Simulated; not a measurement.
# Ni2Sn2Ca2, r2SCAN: a self-consistent calculation at fixed positions

Program: an electronic-structure code (development build), plane waves with its own PAW datasets. The cell is a known structure type with other elements put in, then strained and with its atoms displaced. It was generated, and needn't be a real material.

## Input

Lengths are in Å, energies in eV and positions fractional. Keys for the starting density, mixing and convergence are left out.

```yaml
crystal:
  lattice:
    - [-2.228885, 3.534334, 3.867476]
    - [4.450557, -0.005725, 0.001049]
    - [2.21986, 3.517037, -3.85691]
  atoms:
    - { symbol: Ni, position: [0.895584, 0.688772, 0.549094] }
    - { symbol: Ni, position: [0.483579, 0.679302, 0.110316] }
    - { symbol: Sn, position: [0.334095, 0.027286, 0.295196] }
    - { symbol: Sn, position: [0.712141, 0.001407, 0.6604] }
    - { symbol: Ca, position: [0.293795, 0.321925, 0.691354] }
    - { symbol: Ca, position: [0.896975, 0.384276, 0.106799] }
kpoints:
  mp_grid: { grid: [4, 5, 4], shift: [0.0, 0.5, 0.0] }
magnetization:
  spin_polarized: false
scf:
  occupations: { method: fermi_dirac, width: 0.0132 }
  lower_state_search: "off"
hamiltonian:
  pseudopotentials: { kind: paw }
  xc: r2scan
basis:
  ecutwfc: 500
```

## Result

- Free energy: -27413.0284 eV per cell, -4568.8381 eV per atom (its zero depends on the PAW datasets)
- Energy extrapolated to zero smearing: -27413.0277 eV per cell
- Valence electrons: 84
- k-points at the start of the run: 42
- Spin: not polarised

Electrons near each atom are the smooth valence density's integral over a sphere (radii in Å: Ni 1.38, Sn 1.40, Ca 1.40). The spheres may overlap, only waves up to 11 Å⁻¹ are summed, and the values aren't ionic charges.

| Atom | Electrons |
|---|---|
| Ni 1 | 17.65 |
| Ni 2 | 17.54 |
| Sn 3 | 12.56 |
| Sn 4 | 12.61 |
| Ca 5 | 8.57 |
| Ca 6 | 8.52 |

Long-wave Fourier components of the smooth valence density, as its integral over the cell times exp(-iG·r), in electrons:

| h k l | d, Å | Re | Im |
|---|---|---|---|
| 1 0 0 | 5.216 | -7.62 | 6.65 |
| 0 0 1 | 5.200 | -8.97 | -4.29 |
| 1 0 -1 | 3.863 | -4.02 | -18.2 |
| 0 1 0 | 3.857 | -0.59 | 15.4 |
| 1 -1 -1 | 3.856 | -1.20 | 12.7 |
| 1 -1 0 | 3.768 | 3.20 | 1.70 |
| 0 1 1 | 3.759 | -4.61 | -1.81 |
| 1 0 1 | 3.526 | -26.3 | 3.69 |
| 2 -1 -1 | 2.699 | -16.4 | -8.62 |
| 1 1 0 | 2.697 | -15.6 | -4.53 |
| 0 1 -1 | 2.696 | -12.7 | -4.68 |
| 1 -1 -2 | 2.691 | -14.2 | -1.24 |
| 2 0 0 | 2.608 | 2.88 | 25.2 |
| 2 -1 0 | 2.607 | -8.33 | -25.2 |

This state isn't known to be the ground state.
